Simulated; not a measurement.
# MgBr2PdAgF3, a composed functional: a self-consistent calculation at fixed positions

Program: an electronic-structure code (development build), plane waves with its own PAW datasets. The cell is a stack of two films. It was generated, and needn't be a real material.

## Input

Lengths are in Å, energies in eV and positions fractional. Keys for the starting density, mixing and convergence are left out.

```yaml
crystal:
  lattice:
    - [3.990903, -0.0491, -0.045067]
    - [-0.942193, -3.495741, 0.027334]
    - [-0.12526, -0.048156, 10.71968]
  atoms:
    - { symbol: Mg, position: [0.610919, 0.924935, 0.2701] }
    - { symbol: Br, position: [0.290608, 0.255851, 0.402621] }
    - { symbol: Br, position: [0.969151, 0.601961, 0.131057] }
    - { symbol: Pd, position: [0.437974, 0.158894, 0.861026] }
    - { symbol: Ag, position: [0.932745, 0.665916, 0.666994] }
    - { symbol: F, position: [0.44347, 0.174242, 0.660822] }
    - { symbol: F, position: [0.442626, 0.671129, 0.865905] }
    - { symbol: F, position: [0.93999, 0.176014, 0.859032] }
kpoints:
  mp_grid: { grid: [5, 5, 2], shift: [0.0, 0.5, 0.5] }
magnetization:
  spin_polarized: false
scf:
  occupations: { method: fermi_dirac }
  lower_state_search: "off"
hamiltonian:
  pseudopotentials: { kind: paw }
  xc: { exchange: { slater: 0.19, pbe: 0.81 }, correlation: pbe }
basis:
  ecutwfc: 420
```

## Result

- Free energy: -24338.4278 eV per cell, -3042.3035 eV per atom (its zero depends on the PAW datasets)
- Energy extrapolated to zero smearing: -24338.3851 eV per cell
- Valence electrons: 82
- k-points at the start of the run: 25
- Spin: not polarised

Electrons near each atom are the smooth valence density's integral over a sphere (radii in Å: Mg 1.40, Br 1.40, Pd 1.40, Ag 1.40, F 0.96). The spheres may overlap, only waves up to 11 Å⁻¹ are summed, and the values aren't ionic charges.

| Atom | Electrons |
|---|---|
| Mg 1 | 8.86 |
| Br 2 | 6.12 |
| Br 3 | 6.09 |
| Pd 4 | 18.12 |
| Ag 5 | 17.76 |
| F 6 | 6.65 |
| F 7 | 6.91 |
| F 8 | 6.72 |

Long-wave Fourier components of the smooth valence density, as its integral over the cell times exp(-iG·r), in electrons:

| h k l | d, Å | Re | Im |
|---|---|---|---|
| 0 0 1 | 10.717 | 5.16 | 27.4 |
| 0 0 2 | 5.359 | -22.7 | 9.65 |
| 1 0 0 | 3.866 | -7.79 | 0.60 |
| 1 0 -1 | 3.659 | -10.9 | -2.89 |
| 1 0 1 | 3.614 | -3.72 | -1.11 |
| 0 0 3 | 3.572 | -0.33 | 14.3 |
| 0 1 0 | 3.507 | 6.04 | -2.16 |
| 0 1 1 | 3.342 | 8.81 | -8.87 |
| 0 1 -1 | 3.324 | -1.67 | -3.00 |
| 1 0 -2 | 3.165 | -7.21 | 15.1 |
| 1 0 2 | 3.106 | 12.0 | -28.2 |
| 1 -1 0 | 2.993 | -4.76 | -14.9 |
| 0 1 2 | 2.947 | 12.9 | 7.38 |
| 0 1 -2 | 2.922 | -22.7 | -18.0 |

This state isn't known to be the ground state.
